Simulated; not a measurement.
# CrK2As6, r2SCAN: a self-consistent calculation at fixed positions

Program: an electronic-structure code (development build), plane waves with its own PAW datasets. The cell is a slab in vacuum. It was generated, and needn't be a real material.

## Input

Lengths are in Å, energies in eV and positions fractional. Keys for the starting density, mixing and convergence are left out.

```yaml
crystal:
  lattice:
    - [6.570361, 0.0, 0.0]
    - [0.005621, 6.542259, 0.0]
    - [0.0, 0.0, 15.212806]
  atoms:
    - { symbol: Cr, position: [0.120824, 0.122413, 0.0772] }
    - { symbol: K, position: [0.629305, 0.126694, 0.228237] }
    - { symbol: K, position: [0.133858, 0.617958, 0.228447] }
    - { symbol: As, position: [0.623577, 0.633553, 0.228385] }
    - { symbol: As, position: [0.133114, 0.1186, 0.228382] }
    - { symbol: As, position: [0.375051, 0.373913, 0.075906] }
    - { symbol: As, position: [0.375358, 0.873533, 0.075995] }
    - { symbol: As, position: [0.872194, 0.872235, 0.078393] }
    - { symbol: As, position: [0.880996, 0.374345, 0.07681] }
kpoints:
  mp_grid: { grid: [3, 3, 1], shift: [0.5, 0.5, 0.0] }
magnetization:
  spin_polarized: false
scf:
  occupations: { method: fermi_dirac, width: 0.017 }
  lower_state_search: "off"
hamiltonian:
  pseudopotentials: { kind: paw }
  xc: r2scan
basis:
  ecutwfc: 500
```

## Result

- Free energy: -35650.3134 eV per cell, -3961.1459 eV per atom (its zero depends on the PAW datasets)
- Energy extrapolated to zero smearing: -35650.3060 eV per cell
- Valence electrons: 122
- k-points at the start of the run: 5
- Spin: not polarised

Electrons near each atom are the smooth valence density's integral over a sphere (radii in Å: Cr 1.40, K 1.40, As 1.40). The spheres may overlap, only waves up to 11 Å⁻¹ are summed, and the values aren't ionic charges.

| Atom | Electrons |
|---|---|
| Cr 1 | 13.91 |
| K 2 | 7.89 |
| K 3 | 7.89 |
| As 4 | 13.68 |
| As 5 | 13.93 |
| As 6 | 13.78 |
| As 7 | 13.78 |
| As 8 | 13.80 |
| As 9 | 13.83 |

Long-wave Fourier components of the smooth valence density, as its integral over the cell times exp(-iG·r), in electrons:

| h k l | d, Å | Re | Im |
|---|---|---|---|
| 0 0 1 | 15.213 | 70.8 | -80.1 |
| 0 0 2 | 7.606 | -3.20 | -68.4 |
| 1 0 0 | 6.570 | 8.57 | -9.57 |
| 0 1 0 | 6.542 | 9.53 | -8.03 |
| 1 0 1 | 6.032 | 3.38 | -11.6 |
| 1 0 -1 | 6.032 | 12.5 | -4.22 |
| 0 1 1 | 6.010 | 4.55 | -12.3 |
| 0 1 -1 | 6.010 | 11.0 | -2.76 |
| 0 0 3 | 5.071 | -8.24 | -26.0 |
| 1 0 2 | 4.972 | -1.46 | -11.6 |
| 1 0 -2 | 4.972 | 12.2 | 2.84 |
| 0 1 2 | 4.960 | -2.43 | -12.5 |
| 0 1 -2 | 4.960 | 10.5 | 1.82 |
| 1 1 0 | 4.638 | -0.72 | -23.2 |

This state isn't known to be the ground state.
